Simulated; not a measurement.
# Cr4Si2O8, a composed functional: a self-consistent calculation at fixed positions

Program: an electronic-structure code (development build), plane waves with its own PAW datasets. The cell is strained, with displaced atoms. It was generated, and needn't be a real material.

## Input

Lengths are in Å, energies in eV and positions fractional. Keys for the starting density, mixing and convergence are left out.

```yaml
crystal:
  lattice:
    - [-2.827608, 0.043352, 4.785499]
    - [2.82688, 0.086706, 4.785066]
    - [2.8697, 5.661676, 0.075535]
  atoms:
    - { symbol: Cr, position: [0.482278, 0.480407, 0.256725] }
    - { symbol: Cr, position: [0.768093, 0.771213, 0.246099] }
    - { symbol: Cr, position: [0.520703, 0.520587, 0.751139] }
    - { symbol: Cr, position: [0.231164, 0.23129, 0.744205] }
    - { symbol: Si, position: [0.128079, 0.123283, 0.248193] }
    - { symbol: Si, position: [0.877987, 0.868981, 0.754218] }
    - { symbol: O, position: [0.325581, 0.136767, 0.090801] }
    - { symbol: O, position: [0.143981, 0.315607, 0.408066] }
    - { symbol: O, position: [0.262825, 0.778295, 0.40557] }
    - { symbol: O, position: [0.773389, 0.264247, 0.097251] }
    - { symbol: O, position: [0.674004, 0.85975, 0.898784] }
    - { symbol: O, position: [0.86513, 0.675107, 0.599822] }
    - { symbol: O, position: [0.739967, 0.218943, 0.60203] }
    - { symbol: O, position: [0.221874, 0.736224, 0.898228] }
kpoints:
  mp_grid: { grid: [4, 4, 3], shift: [0.0, 0.0, 0.0] }
magnetization:
  spin_polarized: false
scf:
  occupations: { method: fermi_dirac }
  lower_state_search: "off"
hamiltonian:
  pseudopotentials: { kind: paw }
  xc: { exchange: r2scan, correlation: pbe }
basis:
  ecutwfc: 500
```

## Result

- Free energy: -19357.1473 eV per cell, -1382.6534 eV per atom (its zero depends on the PAW datasets)
- Energy extrapolated to zero smearing: -19356.8810 eV per cell
- Valence electrons: 112
- k-points at the start of the run: 26
- Spin: not polarised

Electrons near each atom are the smooth valence density's integral over a sphere (radii in Å: Cr 1.40, Si 1.40, O 0.95). The spheres may overlap, only waves up to 11 Å⁻¹ are summed, and the values aren't ionic charges.

| Atom | Electrons |
|---|---|
| Cr 1 | 13.29 |
| Cr 2 | 13.33 |
| Cr 3 | 13.37 |
| Cr 4 | 13.46 |
| Si 5 | 7.02 |
| Si 6 | 7.43 |
| O 7 | 5.88 |
| O 8 | 5.87 |
| O 9 | 5.92 |
| O 10 | 5.87 |
| O 11 | 5.91 |
| O 12 | 5.88 |
| O 13 | 5.91 |
| O 14 | 5.90 |

Long-wave Fourier components of the smooth valence density, as its integral over the cell times exp(-iG·r), in electrons:

| h k l | d, Å | Re | Im |
|---|---|---|---|
| 0 0 1 | 5.638 | -0.54 | 0.89 |
| 1 1 0 | 4.784 | -0.14 | -0.14 |
| 0 1 1 | 4.513 | 14.1 | 0.42 |
| 1 0 0 | 4.471 | -14.2 | 0.02 |
| 1 0 -1 | 4.469 | -14.2 | 0.68 |
| 0 1 0 | 4.425 | -13.5 | 0.10 |
| 1 1 1 | 3.697 | 0.87 | -0.21 |
| 1 1 -1 | 3.600 | -1.59 | 0.36 |
| 0 1 2 | 3.014 | 0.15 | -1.53 |
| 1 0 1 | 2.976 | 0.61 | 1.25 |
| 1 0 -2 | 2.974 | 0.36 | 0.13 |
| 0 1 -1 | 2.937 | -0.21 | 0.74 |
| 1 -1 -1 | 2.827 | -0.41 | -0.01 |
| 0 0 2 | 2.819 | -25.7 | -0.18 |

This state isn't known to be the ground state.
